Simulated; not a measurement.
# Cs2Cu4Cl6, PBE: a self-consistent calculation at fixed positions

Program: an electronic-structure code (development build), plane waves with its own PAW datasets. The cell is strained, with displaced atoms. It was generated, and needn't be a real material.

## Input

Lengths are in Å, energies in eV and positions fractional. Keys for the starting density, mixing and convergence are left out.

```yaml
crystal:
  lattice:
    - [4.642931, 5.986749, 0.044604]
    - [4.805907, -6.116974, 0.152644]
    - [-0.11618, 0.050848, -5.865171]
  atoms:
    - { symbol: Cs, position: [0.675251, 0.326134, 0.751163] }
    - { symbol: Cs, position: [0.342207, 0.695313, 0.236192] }
    - { symbol: Cu, position: [0.820632, 0.827915, 0.988337] }
    - { symbol: Cu, position: [0.161709, 0.158473, 0.493491] }
    - { symbol: Cu, position: [0.16596, 0.155905, 0.999711] }
    - { symbol: Cu, position: [0.819535, 0.824776, 0.500844] }
    - { symbol: Cl, position: [0.120946, 0.891343, 0.736792] }
    - { symbol: Cl, position: [0.882278, 0.113448, 0.250989] }
    - { symbol: Cl, position: [0.605885, 0.820102, 0.758585] }
    - { symbol: Cl, position: [0.381885, 0.15006, 0.252727] }
    - { symbol: Cl, position: [0.851244, 0.597029, 0.256286] }
    - { symbol: Cl, position: [0.178325, 0.398918, 0.765132] }
kpoints:
  mp_grid: { grid: [3, 3, 3], shift: [0.0, 0.0, 0.0] }
magnetization:
  spin_polarized: false
scf:
  occupations: { method: fermi_dirac }
  lower_state_search: "off"
hamiltonian:
  pseudopotentials: { kind: paw }
  xc: pbe
basis:
  ecutwfc: 420
```

## Result

- Free energy: -44330.2744 eV per cell, -3694.1895 eV per atom (its zero depends on the PAW datasets)
- Energy extrapolated to zero smearing: -44330.2743 eV per cell
- Valence electrons: 136
- k-points at the start of the run: 14
- Spin: not polarised

Electrons near each atom are the smooth valence density's integral over a sphere (radii in Å: Cs 1.40, Cu 1.40, Cl 1.28). The spheres may overlap, only waves up to 11 Å⁻¹ are summed, and the values aren't ionic charges.

| Atom | Electrons |
|---|---|
| Cs 1 | 6.65 |
| Cs 2 | 6.69 |
| Cu 3 | 18.52 |
| Cu 4 | 18.49 |
| Cu 5 | 18.49 |
| Cu 6 | 18.46 |
| Cl 7 | 6.21 |
| Cl 8 | 6.20 |
| Cl 9 | 6.37 |
| Cl 10 | 6.32 |
| Cl 11 | 6.23 |
| Cl 12 | 6.23 |

Long-wave Fourier components of the smooth valence density, as its integral over the cell times exp(-iG·r), in electrons:

| h k l | d, Å | Re | Im |
|---|---|---|---|
| 0 1 0 | 7.541 | 36.6 | 2.58 |
| 1 0 0 | 7.348 | 32.8 | 0.99 |
| 1 -1 0 | 6.050 | 66.9 | -0.39 |
| 0 0 1 | 5.861 | 0.59 | 0.65 |
| 0 1 -1 | 4.726 | 1.29 | 1.14 |
| 1 1 0 | 4.720 | -33.4 | -5.75 |
| 1 0 -1 | 4.630 | 0.66 | -0.36 |
| 1 0 1 | 4.535 | -2.55 | -1.22 |
| 0 1 1 | 4.535 | -1.82 | -1.10 |
| 1 -1 1 | 4.245 | -2.23 | 3.64 |
| 1 -1 -1 | 4.175 | 1.72 | -1.16 |
| 0 2 0 | 3.771 | -36.4 | -3.22 |
| 1 1 -1 | 3.751 | 2.55 | 0.02 |
| 1 -2 0 | 3.745 | 40.2 | -1.82 |

This state isn't known to be the ground state.
